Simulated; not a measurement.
# I2O2Os, a composed functional: a self-consistent calculation at fixed positions

Program: an electronic-structure code (development build), plane waves with its own PAW datasets. The cell is a known structure type with other elements put in, at an estimated volume. It was generated, and needn't be a real material.

## Input

Lengths are in Å, energies in eV and positions fractional. Keys for the starting density, mixing and convergence are left out.

```yaml
crystal:
  lattice:
    - [3.539333, 0.0, 0.0]
    - [-1.769666, 3.065155, 0.0]
    - [-1.769666, 1.021718, 9.751008]
  atoms:
    - { symbol: I, position: [0.2137, 0.7863, 0.6411] }
    - { symbol: I, position: [0.7863, 0.2137, 0.3589] }
    - { symbol: O, position: [0.3762, 0.6238, 0.1286] }
    - { symbol: O, position: [0.6238, 0.3762, 0.8714] }
    - { symbol: Os, position: [0.0, 0.0, 0.0], spin: 2.0 }
kpoints:
  mp_grid: { grid: [6, 6, 2], shift: [0, 0, 0] }
magnetization:
  spin_polarized: true
scf:
  occupations: { method: fermi_dirac }
hamiltonian:
  pseudopotentials: { kind: paw }
  xc:
    exchange: pbe
    correlation: pbe
    exx: { coeff: 0.138, omega: 0.117 }
basis:
  ecutwfc: 420
```

## Result

- Free energy: -27541.4337 eV per cell, -5508.2867 eV per atom (its zero depends on the PAW datasets)
- Energy extrapolated to zero smearing: -27541.3882 eV per cell
- Valence electrons: 62
- k-points at the start of the run: 26
- Spin: collinear
- Total spin moment of the cell: about 3.2 μB

Electrons near each atom are the smooth valence density's integral over a sphere (radii in Å: I 1.40, O 0.95, Os 1.40). The spheres may overlap, only waves up to 11 Å⁻¹ are summed, and the values aren't ionic charges. The spin moments are the program's own, from other spheres that don't overlap.

| Atom | Electrons | Spin moment, μB |
|---|---|---|
| I 1 | 14.88 | 0.49 |
| I 2 | 14.88 | 0.49 |
| O 3 | 5.40 | 0.04 |
| O 4 | 5.40 | 0.04 |
| Os 5 | 13.97 | 1.39 |

Long-wave Fourier components of the smooth valence density, as its integral over the cell times exp(-iG·r), in electrons:

| h k l | d, Å | Re | Im |
|---|---|---|---|
| 0 0 1 | 9.751 | 2.79 | 0.00 |
| 0 0 2 | 4.875 | 6.51 | 0.00 |
| 0 0 3 | 3.250 | 21.6 | 0.00 |
| 0 1 0 | 3.049 | 7.25 | 0.00 |
| 1 0 0 | 3.049 | 7.25 | 0.00 |
| 1 -1 -1 | 3.049 | 7.30 | 0.00 |
| 0 1 1 | 3.000 | -9.02 | 0.00 |
| 1 0 -1 | 3.000 | -9.02 | 0.00 |
| 1 -1 0 | 3.000 | -9.01 | 0.00 |
| 1 0 1 | 2.827 | 11.5 | 0.00 |
| 1 -1 -2 | 2.827 | 11.6 | 0.00 |
| 0 1 -1 | 2.827 | 11.5 | 0.00 |
| 1 0 -2 | 2.715 | 30.6 | 0.00 |
| 1 -1 1 | 2.715 | 30.6 | 0.00 |

This state isn't known to be the ground state.
